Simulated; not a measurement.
# Sc2Cu2, r2SCANh: a self-consistent calculation at fixed positions

Program: an electronic-structure code (development build), plane waves with its own PAW datasets. The cell is strained, with displaced atoms. It was generated, and needn't be a real material.

## Input

Lengths are in Å, energies in eV and positions fractional. Keys for the starting density, mixing and convergence are left out.

```yaml
crystal:
  lattice:
    - [6.409906, -0.055485, -0.007138]
    - [-0.027743, 3.319779, 0.060935]
    - [-0.003569, 0.060935, 3.253594]
  atoms:
    - { symbol: Sc, position: [0.254238, 0.515495, 0.514177] }
    - { symbol: Sc, position: [0.748626, 0.505553, 0.516424] }
    - { symbol: Cu, position: [0.009848, 0.00222, 0.000889], spin: 1.0 }
    - { symbol: Cu, position: [0.506433, 0.010234, 0.989538], spin: 1.0 }
kpoints:
  mp_grid: { grid: [3, 5, 6], shift: [0, 0, 0] }
magnetization:
  spin_polarized: true
scf:
  occupations: { method: fermi_dirac, width: 0.0407 }
hamiltonian:
  pseudopotentials: { kind: paw }
  xc: r2scanh
basis:
  ecutwfc: 500
```

## Result

- Free energy: -17542.2075 eV per cell, -4385.5519 eV per atom (its zero depends on the PAW datasets)
- Energy extrapolated to zero smearing: -17542.2057 eV per cell
- Valence electrons: 60
- k-points at the start of the run: 46
- Spin: collinear
- Total spin moment of the cell: about 0.0 μB

Electrons near each atom are the smooth valence density's integral over a sphere (radii in Å: Sc 1.40, Cu 1.40). The spheres may overlap, only waves up to 11 Å⁻¹ are summed, and the values aren't ionic charges. The spin moments are the program's own, from other spheres that don't overlap.

| Atom | Electrons | Spin moment, μB |
|---|---|---|
| Sc 1 | 9.47 | 0.01 |
| Sc 2 | 9.45 | 0.01 |
| Cu 3 | 18.57 | 0.01 |
| Cu 4 | 18.60 | 0.00 |

Long-wave Fourier components of the smooth valence density, as its integral over the cell times exp(-iG·r), in electrons:

| h k l | d, Å | Re | Im |
|---|---|---|---|
| 1 0 0 | 6.409 | -0.35 | -0.38 |
| 0 1 0 | 3.318 | 17.0 | -0.29 |
| 0 0 1 | 3.252 | 17.0 | 2.21 |
| 2 0 0 | 3.205 | 16.8 | -2.85 |
| 1 -1 0 | 2.967 | -0.18 | -1.06 |
| 1 1 0 | 2.926 | 0.63 | 0.38 |
| 1 0 -1 | 2.902 | 0.36 | 0.75 |
| 1 0 1 | 2.898 | 0.11 | -1.35 |
| 0 1 1 | 2.367 | 35.3 | -1.82 |
| 2 -1 0 | 2.325 | 34.9 | -1.13 |
| 2 1 0 | 2.286 | 34.2 | -4.33 |
| 2 0 -1 | 2.284 | 34.3 | -2.57 |
| 2 0 1 | 2.281 | 34.4 | -2.88 |
| 0 1 -1 | 2.280 | 34.4 | -1.45 |

This state isn't known to be the ground state.
